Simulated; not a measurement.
# Tb3Cd3Cu2Pt2, PBE +U: a self-consistent calculation at fixed positions

Program: an electronic-structure code (development build), plane waves with its own PAW datasets. The cell is a stack of two films. It was generated, and needn't be a real material.

## Input

Lengths are in Å, energies in eV and positions fractional. Keys for the starting density, mixing and convergence are left out.

```yaml
crystal:
  lattice:
    - [3.754947, 0.013183, -0.003678]
    - [-0.004598, 3.813137, 0.008832]
    - [-0.018487, 0.044311, 19.172058]
  atoms:
    - { symbol: Tb, position: [0.052292, 0.645562, 0.160736] }
    - { symbol: Tb, position: [0.124044, 0.599161, 0.337679] }
    - { symbol: Tb, position: [0.092415, 0.650761, 0.543609] }
    - { symbol: Cd, position: [0.58622, 0.106163, 0.057438] }
    - { symbol: Cd, position: [0.566849, 0.117378, 0.249963] }
    - { symbol: Cd, position: [0.565791, 0.076116, 0.440209] }
    - { symbol: Cu, position: [0.30973, 0.451167, 0.743272] }
    - { symbol: Cu, position: [0.281744, 0.456296, 0.942242] }
    - { symbol: Pt, position: [0.858135, 0.947786, 0.654169] }
    - { symbol: Pt, position: [0.754483, 0.890254, 0.846296] }
kpoints:
  mp_grid: { grid: [5, 5, 1], shift: [0.5, 0.0, 0.0] }
magnetization:
  spin_polarized: false
scf:
  occupations: { method: fermi_dirac, width: 0.08 }
hamiltonian:
  pseudopotentials: { kind: paw }
  xc: pbe
  hubbard:
    projectors: all-electron-ortho-atomic
    sites: [{ species: Tb, l: f, u_eff: 5.37 }]
basis:
  ecutwfc: 420
```

## Result

- Free energy: -92866.9625 eV per cell, -9286.6962 eV per atom (its zero depends on the PAW datasets)
- Energy extrapolated to zero smearing: -92866.8069 eV per cell
- Valence electrons: 191
- k-points at the start of the run: 13
- Spin: not polarised

Electrons near each atom are the smooth valence density's integral over a sphere (radii in Å: Tb 1.40, Cd 1.40, Cu 1.40, Pt 1.40). The spheres may overlap, only waves up to 11 Å⁻¹ are summed, and the values aren't ionic charges.

| Atom | Electrons |
|---|---|
| Tb 1 | 16.75 |
| Tb 2 | 16.77 |
| Tb 3 | 16.79 |
| Cd 4 | 18.64 |
| Cd 5 | 18.91 |
| Cd 6 | 18.80 |
| Cu 7 | 17.87 |
| Cu 8 | 17.93 |
| Pt 9 | 16.72 |
| Pt 10 | 16.47 |

Eigenvalues of the Hubbard occupation matrices (for one spin):

- Tb 1 4f: 0.00 0.01 0.21 1.00 1.00 1.00 1.00
- Tb 2 4f: 0.01 0.01 0.19 1.00 1.00 1.00 1.00
- Tb 3 4f: 0.01 0.01 0.15 1.00 1.00 1.00 1.00

Long-wave Fourier components of the smooth valence density, as its integral over the cell times exp(-iG·r), in electrons:

| h k l | d, Å | Re | Im |
|---|---|---|---|
| 0 0 1 | 19.172 | -0.84 | -5.88 |
| 0 0 2 | 9.586 | -8.17 | 1.73 |
| 0 0 3 | 6.391 | 0.03 | 0.53 |
| 0 0 4 | 4.793 | 5.47 | 6.19 |
| 0 0 5 | 3.834 | -9.47 | -1.73 |
| 0 1 0 | 3.813 | 2.14 | 5.96 |
| 1 0 0 | 3.755 | -8.22 | -8.07 |
| 0 1 1 | 3.743 | -15.0 | -21.5 |
| 0 1 -1 | 3.736 | -0.05 | -3.90 |
| 1 0 -1 | 3.686 | -18.2 | -8.96 |
| 1 0 1 | 3.684 | -12.1 | 7.03 |
| 0 1 2 | 3.549 | 10.5 | -11.3 |
| 0 1 -2 | 3.538 | -0.17 | 4.30 |
| 1 0 -2 | 3.499 | -13.6 | 17.0 |

This state isn't known to be the ground state.
